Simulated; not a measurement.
# V2O2I2, a composed functional: a self-consistent calculation at fixed positions

Program: an electronic-structure code (development build), plane waves with its own PAW datasets. The cell is a known structure type with other elements put in, at an estimated volume. It was generated, and needn't be a real material.

## Input

Lengths are in Å, energies in eV and positions fractional. Keys for the starting density, mixing and convergence are left out.

```yaml
crystal:
  lattice:
    - [4.028071, 0.0, 0.0]
    - [0.0, 3.606591, 0.0]
    - [0.0, 0.0, 8.989801]
  atoms:
    - { symbol: V, position: [0.25, 0.25, 0.104] }
    - { symbol: V, position: [0.75, 0.75, 0.896] }
    - { symbol: O, position: [0.25, 0.75, 0.963] }
    - { symbol: O, position: [0.75, 0.25, 0.037] }
    - { symbol: I, position: [0.25, 0.75, 0.328] }
    - { symbol: I, position: [0.75, 0.25, 0.672] }
kpoints:
  mp_grid: { grid: [5, 5, 2], shift: [0.0, 0.0, 0.0] }
magnetization:
  spin_polarized: false
scf:
  occupations: { method: methfessel_paxton, width: 0.0417 }
  lower_state_search: "off"
hamiltonian:
  pseudopotentials: { kind: paw }
  xc: { exchange: r2scan, correlation: pbe }
basis:
  ecutwfc: 500
```

## Result

- Free energy: -22027.7880 eV per cell, -3671.2980 eV per atom (its zero depends on the PAW datasets)
- Energy extrapolated to zero smearing: -22027.7874 eV per cell
- Valence electrons: 72
- k-points at the start of the run: 18
- Spin: not polarised

Electrons near each atom are the smooth valence density's integral over a sphere (radii in Å: V 1.40, O 0.95, I 1.40). The spheres may overlap, only waves up to 11 Å⁻¹ are summed, and the values aren't ionic charges.

| Atom | Electrons |
|---|---|
| V 1 | 11.98 |
| V 2 | 11.98 |
| O 3 | 5.67 |
| O 4 | 5.67 |
| I 5 | 15.16 |
| I 6 | 15.16 |

Long-wave Fourier components of the smooth valence density, as its integral over the cell times exp(-iG·r), in electrons:

| h k l | d, Å | Re | Im |
|---|---|---|---|
| 0 0 1 | 8.990 | 15.7 | 0.00 |
| 0 0 2 | 4.495 | 0.06 | 0.00 |
| 1 0 1 | 3.676 | -29.8 | 0.00 |
| 1 0 -1 | 3.676 | 29.8 | 0.00 |
| 0 1 1 | 3.347 | 6.64 | 0.00 |
| 0 1 -1 | 3.347 | -6.64 | 0.00 |
| 1 0 2 | 3.000 | 4.84 | 0.00 |
| 1 0 -2 | 3.000 | -4.84 | 0.00 |
| 0 0 3 | 2.997 | 20.7 | 0.00 |
| 0 1 2 | 2.813 | -34.8 | 0.00 |
| 0 1 -2 | 2.813 | 34.8 | 0.00 |
| 1 1 0 | 2.687 | 11.4 | 0.00 |
| 1 -1 0 | 2.687 | -11.4 | 0.00 |
| 1 1 1 | 2.574 | -12.0 | 0.00 |

This state isn't known to be the ground state.
